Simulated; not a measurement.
# Au6Te4Rb2, PBE: a self-consistent calculation at fixed positions

Program: an electronic-structure code (development build), plane waves with its own PAW datasets. The cell is a known structure type with other elements put in, then strained and with its atoms displaced. It was generated, and needn't be a real material.

## Input

Lengths are in Å, energies in eV and positions fractional. Keys for the starting density, mixing and convergence are left out.

```yaml
crystal:
  lattice:
    - [0.002197, 4.621564, 0.000854]
    - [8.785889, -2.306607, 0.001873]
    - [3.590448, 0.000148, -8.444768]
  atoms:
    - { symbol: Au, position: [0.69456, 0.391848, 0.54638] }
    - { symbol: Au, position: [0.326252, 0.620927, 0.451862] }
    - { symbol: Te, position: [0.512624, 0.035579, 0.759064] }
    - { symbol: Te, position: [0.515378, 0.95151, 0.240208] }
    - { symbol: Te, position: [0.193685, 0.390518, 0.281594] }
    - { symbol: Te, position: [0.808079, 0.604311, 0.700924] }
    - { symbol: Au, position: [0.063256, 0.124715, 0.595036] }
    - { symbol: Au, position: [0.953362, 0.880971, 0.397841] }
    - { symbol: Rb, position: [0.152011, 0.26446, 0.945616] }
    - { symbol: Rb, position: [0.854247, 0.738319, 0.049706] }
    - { symbol: Au, position: [0.588174, 0.176143, 0.384774] }
    - { symbol: Au, position: [0.385117, 0.815859, 0.61322] }
kpoints:
  mp_grid: { grid: [4, 3, 2], shift: [0.5, 0.5, 0.5] }
magnetization:
  spin_polarized: false
scf:
  occupations: { method: fermi_dirac, width: 0.0504 }
  lower_state_search: "off"
hamiltonian:
  pseudopotentials: { kind: paw }
  xc: pbe
basis:
  ecutwfc: 420
```

## Result

- Free energy: -113353.2612 eV per cell, -9446.1051 eV per atom (its zero depends on the PAW datasets)
- Energy extrapolated to zero smearing: -113353.2607 eV per cell
- Valence electrons: 196
- k-points at the start of the run: 12
- Spin: not polarised

Electrons near each atom are the smooth valence density's integral over a sphere (radii in Å: Au 1.40, Te 1.40, Rb 1.40). The spheres may overlap, only waves up to 11 Å⁻¹ are summed, and the values aren't ionic charges.

| Atom | Electrons |
|---|---|
| Au 1 | 17.76 |
| Au 2 | 17.79 |
| Te 3 | 14.16 |
| Te 4 | 14.21 |
| Te 5 | 14.04 |
| Te 6 | 14.08 |
| Au 7 | 17.84 |
| Au 8 | 17.90 |
| Rb 9 | 7.45 |
| Rb 10 | 7.45 |
| Au 11 | 17.82 |
| Au 12 | 17.88 |

Long-wave Fourier components of the smooth valence density, as its integral over the cell times exp(-iG·r), in electrons:

| h k l | d, Å | Re | Im |
|---|---|---|---|
| 0 0 1 | 8.446 | -80.4 | -1.21 |
| 0 1 0 | 8.087 | 18.0 | 1.76 |
| 0 1 1 | 7.483 | -5.36 | -2.54 |
| 0 1 -1 | 4.953 | 4.33 | -0.22 |
| 0 1 2 | 4.542 | -6.15 | 3.80 |
| 1 0 0 | 4.445 | -16.5 | -0.77 |
| 1 -1 0 | 4.442 | -14.8 | 0.51 |
| 0 2 1 | 4.374 | 26.2 | 3.71 |
| 0 0 2 | 4.223 | 2.46 | -1.38 |
| 1 0 1 | 4.120 | 0.48 | 1.80 |
| 1 -1 -1 | 4.119 | -6.63 | 4.85 |
| 0 2 0 | 4.044 | 0.80 | 0.74 |
| 1 0 -1 | 3.771 | 17.1 | 0.09 |
| 1 -1 1 | 3.768 | 26.9 | 0.69 |

This state isn't known to be the ground state.
